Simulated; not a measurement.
# BrCo5, r2SCAN: a self-consistent calculation at fixed positions

Program: an electronic-structure code (development build), plane waves with its own PAW datasets. The cell is a slab in vacuum. It was generated, and needn't be a real material.

## Input

Lengths are in Å, energies in eV and positions fractional. Keys for the starting density, mixing and convergence are left out.

```yaml
crystal:
  lattice:
    - [4.091782, 0.0, 0.0]
    - [-0.005076, -5.141134, 0.0]
    - [0.0, 0.0, 20.79283409]
  atoms:
    - { symbol: Br, position: [0.005904, 0.714653, 0.52253795] }
    - { symbol: Co, position: [0.002702, 0.205368, 0.59120532] }
    - { symbol: Co, position: [0.985463, 0.215033, 0.44556764] }
    - { symbol: Co, position: [0.513748, 0.946503, 0.4125438] }
    - { symbol: Co, position: [0.526612, 0.439707, 0.40879468] }
    - { symbol: Co, position: [0.501267, 0.205839, 0.51697316] }
kpoints:
  mp_grid: { grid: [5, 4, 1], shift: [0.5, 0.0, 0.0] }
magnetization:
  spin_polarized: false
scf:
  occupations: { method: fermi_dirac }
  lower_state_search: "off"
hamiltonian:
  pseudopotentials: { kind: paw }
  xc: r2scan
efield:
  axis: 3
  dipole_correction: true
  amplitude: 0.187
basis:
  ecutwfc: 500
```

## Result

- Free energy: -28436.4082 eV per cell, -4739.4014 eV per atom (its zero depends on the PAW datasets)
- Energy extrapolated to zero smearing: -28436.0892 eV per cell
- Valence electrons: 92
- k-points at the start of the run: 11
- Spin: not polarised

Electrons near each atom are the smooth valence density's integral over a sphere (radii in Å: Br 1.40, Co 1.39). The spheres may overlap, only waves up to 11 Å⁻¹ are summed, and the values aren't ionic charges.

| Atom | Electrons |
|---|---|
| Br 1 | 5.93 |
| Co 2 | 15.98 |
| Co 3 | 16.41 |
| Co 4 | 16.21 |
| Co 5 | 16.28 |
| Co 6 | 16.32 |

Long-wave Fourier components of the smooth valence density, as its integral over the cell times exp(-iG·r), in electrons:

| h k l | d, Å | Re | Im |
|---|---|---|---|
| 0 0 1 | 20.793 | -82.2 | -11.8 |
| 0 0 2 | 10.396 | 56.4 | 19.9 |
| 0 0 3 | 6.931 | -23.0 | -22.0 |
| 0 0 4 | 5.198 | -7.54 | 18.0 |
| 0 1 0 | 5.141 | 10.7 | -39.5 |
| 0 1 1 | 4.991 | -6.82 | 37.5 |
| 0 1 -1 | 4.991 | -13.1 | 34.4 |
| 0 1 2 | 4.608 | 3.17 | -28.7 |
| 0 1 -2 | 4.608 | 12.4 | -24.2 |
| 0 0 5 | 4.159 | 27.1 | -9.52 |
| 0 1 3 | 4.129 | -1.24 | 15.7 |
| 0 1 -3 | 4.129 | -8.30 | 12.3 |
| 1 0 0 | 4.092 | -9.77 | 4.65 |
| 1 0 1 | 4.015 | 11.0 | 12.8 |

This state isn't known to be the ground state.
